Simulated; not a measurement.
# Zr2Au2In4, r2SCAN +U: a self-consistent calculation at fixed positions

Program: an electronic-structure code (development build), plane waves with its own PAW datasets. The cell is a known structure type with other elements put in, at an estimated volume. It was generated, and needn't be a real material.

## Input

Lengths are in Å, energies in eV and positions fractional. Keys for the starting density, mixing and convergence are left out.

```yaml
crystal:
  lattice:
    - [4.25334, 0.0, 0.0]
    - [2.12667, -5.156327, 0.0]
    - [0.0, 0.0, -7.434141]
  atoms:
    - { symbol: Zr, position: [0.0571, 0.8858, 0.75] }
    - { symbol: Zr, position: [0.9429, 0.1142, 0.25] }
    - { symbol: Au, position: [0.77957, 0.44086, 0.75] }
    - { symbol: Au, position: [0.22043, 0.55914, 0.25] }
    - { symbol: In, position: [0.3454, 0.3092, 0.94632] }
    - { symbol: In, position: [0.6546, 0.6908, 0.44632] }
    - { symbol: In, position: [0.6546, 0.6908, 0.05368] }
    - { symbol: In, position: [0.3454, 0.3092, 0.55368] }
kpoints:
  mp_grid: { grid: [5, 4, 3], shift: [0.5, 0.5, 0.5] }
magnetization:
  spin_polarized: false
scf:
  occupations: { method: fermi_dirac, width: 0.054 }
  lower_state_search: "off"
hamiltonian:
  pseudopotentials: { kind: paw }
  xc: r2scan
  hubbard:
    projectors: all-electron-ortho-atomic
    sites: [{ species: Zr, l: d, u_eff: 7.76 }]
basis:
  ecutwfc: 500
```

## Result

- Free energy: -57152.0624 eV per cell, -7144.0078 eV per atom (its zero depends on the PAW datasets)
- Energy extrapolated to zero smearing: -57152.0528 eV per cell
- Valence electrons: 114
- k-points at the start of the run: 20
- Spin: not polarised

Electrons near each atom are the smooth valence density's integral over a sphere (radii in Å: Zr 1.40, Au 1.40, In 1.40). The spheres may overlap, only waves up to 11 Å⁻¹ are summed, and the values aren't ionic charges.

| Atom | Electrons |
|---|---|
| Zr 1 | 9.79 |
| Zr 2 | 9.79 |
| Au 3 | 18.33 |
| Au 4 | 18.33 |
| In 5 | 11.79 |
| In 6 | 11.79 |
| In 7 | 11.79 |
| In 8 | 11.79 |

Eigenvalues of the Hubbard occupation matrices (for one spin):

- Zr 1 4d: 0.06 0.08 0.15 0.16 0.87
- Zr 2 4d: 0.06 0.08 0.15 0.16 0.87

Long-wave Fourier components of the smooth valence density, as its integral over the cell times exp(-iG·r), in electrons:

| h k l | d, Å | Re | Im |
|---|---|---|---|
| 0 1 0 | 5.156 | -31.5 | 0.00 |
| 0 1 1 | 4.237 | 12.2 | 0.00 |
| 0 1 -1 | 4.237 | -12.2 | 0.00 |
| 1 0 0 | 3.932 | -1.34 | 0.00 |
| 1 1 0 | 3.932 | -1.32 | 0.00 |
| 0 0 2 | 3.717 | -13.9 | 0.00 |
| 1 0 1 | 3.476 | -11.8 | 0.00 |
| 1 0 -1 | 3.476 | 11.8 | 0.00 |
| 1 1 1 | 3.476 | 11.8 | 0.00 |
| 1 1 -1 | 3.476 | -11.8 | 0.00 |
| 0 1 2 | 3.015 | 4.84 | 0.00 |
| 0 1 -2 | 3.015 | 4.84 | 0.00 |
| 1 0 2 | 2.701 | -25.7 | 0.00 |
| 1 0 -2 | 2.701 | -25.7 | 0.00 |

This state isn't known to be the ground state.
